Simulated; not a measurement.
# TlCs2O6Bi, a composed functional: a self-consistent calculation at fixed positions

Program: an electronic-structure code (development build), plane waves with its own PAW datasets. The cell is a known structure type with other elements put in, at an estimated volume. It was generated, and needn't be a real material.

## Input

Lengths are in Å, energies in eV and positions fractional. Keys for the starting density, mixing and convergence are left out.

```yaml
crystal:
  lattice:
    - [0.0, 4.624844, 4.624844]
    - [4.624844, 0.0, 4.624844]
    - [4.624844, 4.624844, 0.0]
  atoms:
    - { symbol: Tl, position: [0.5, 0.5, 0.5] }
    - { symbol: Cs, position: [0.25, 0.25, 0.25] }
    - { symbol: Cs, position: [0.75, 0.75, 0.75] }
    - { symbol: O, position: [0.77, 0.23, 0.23] }
    - { symbol: O, position: [0.23, 0.77, 0.23] }
    - { symbol: O, position: [0.23, 0.77, 0.77] }
    - { symbol: O, position: [0.77, 0.23, 0.77] }
    - { symbol: O, position: [0.23, 0.23, 0.77] }
    - { symbol: O, position: [0.77, 0.77, 0.23] }
    - { symbol: Bi, position: [0.0, 0.0, 0.0] }
kpoints:
  mp_grid: { grid: [2, 2, 2], shift: [0, 0, 0] }
magnetization:
  spin_polarized: false
scf:
  occupations: { method: fermi_dirac }
hamiltonian:
  pseudopotentials: { kind: paw }
  xc:
    exchange: pbe
    correlation: pbe
    exx: { coeff: 0.271, omega: 0.211 }
total_charge: -2
basis:
  ecutwfc: 420
```

## Result

The hybrid ran on the mesh above. Its free energy and density were then corrected to a 4×4×4 mesh, by adding the change that a PBE run showed between the two meshes.

- Free energy: -38582.8642 eV per cell, -3858.2864 eV per atom (its zero depends on the PAW datasets)
- Valence electrons: 84
- k-points at the start of the run: 3
- Spin: not polarised

Electrons near each atom are the smooth valence density's integral over a sphere (radii in Å: Tl 1.40, Cs 1.40, O 0.95, Bi 1.40). The spheres may overlap, only waves up to 11 Å⁻¹ are summed, and the values aren't ionic charges.

| Atom | Electrons |
|---|---|
| Tl 1 | 11.02 |
| Cs 2 | 6.76 |
| Cs 3 | 6.76 |
| O 4 | 5.61 |
| O 5 | 5.61 |
| O 6 | 5.61 |
| O 7 | 5.61 |
| O 8 | 5.61 |
| O 9 | 5.61 |
| Bi 10 | 13.05 |

Long-wave Fourier components of the smooth valence density, as its integral over the cell times exp(-iG·r), in electrons:

| h k l | d, Å | Re | Im |
|---|---|---|---|
| 0 0 1 | 5.340 | 5.70 | 0.00 |
| 0 1 0 | 5.340 | 5.70 | 0.00 |
| 1 0 0 | 5.340 | 5.70 | 0.00 |
| 1 1 1 | 5.340 | 5.70 | 0.00 |
| 0 1 1 | 4.625 | 20.7 | 0.00 |
| 1 0 1 | 4.625 | 20.7 | 0.00 |
| 1 1 0 | 4.625 | 20.7 | 0.00 |
| 0 1 -1 | 3.270 | 13.8 | 0.00 |
| 1 0 -1 | 3.270 | 13.8 | 0.00 |
| 1 1 2 | 3.270 | 13.8 | 0.00 |
| 1 2 1 | 3.270 | 13.8 | 0.00 |
| 1 -1 0 | 3.270 | 13.8 | 0.00 |
| 2 1 1 | 3.270 | 13.8 | 0.00 |
| 0 1 2 | 2.789 | -0.23 | 0.00 |

This state isn't known to be the ground state.
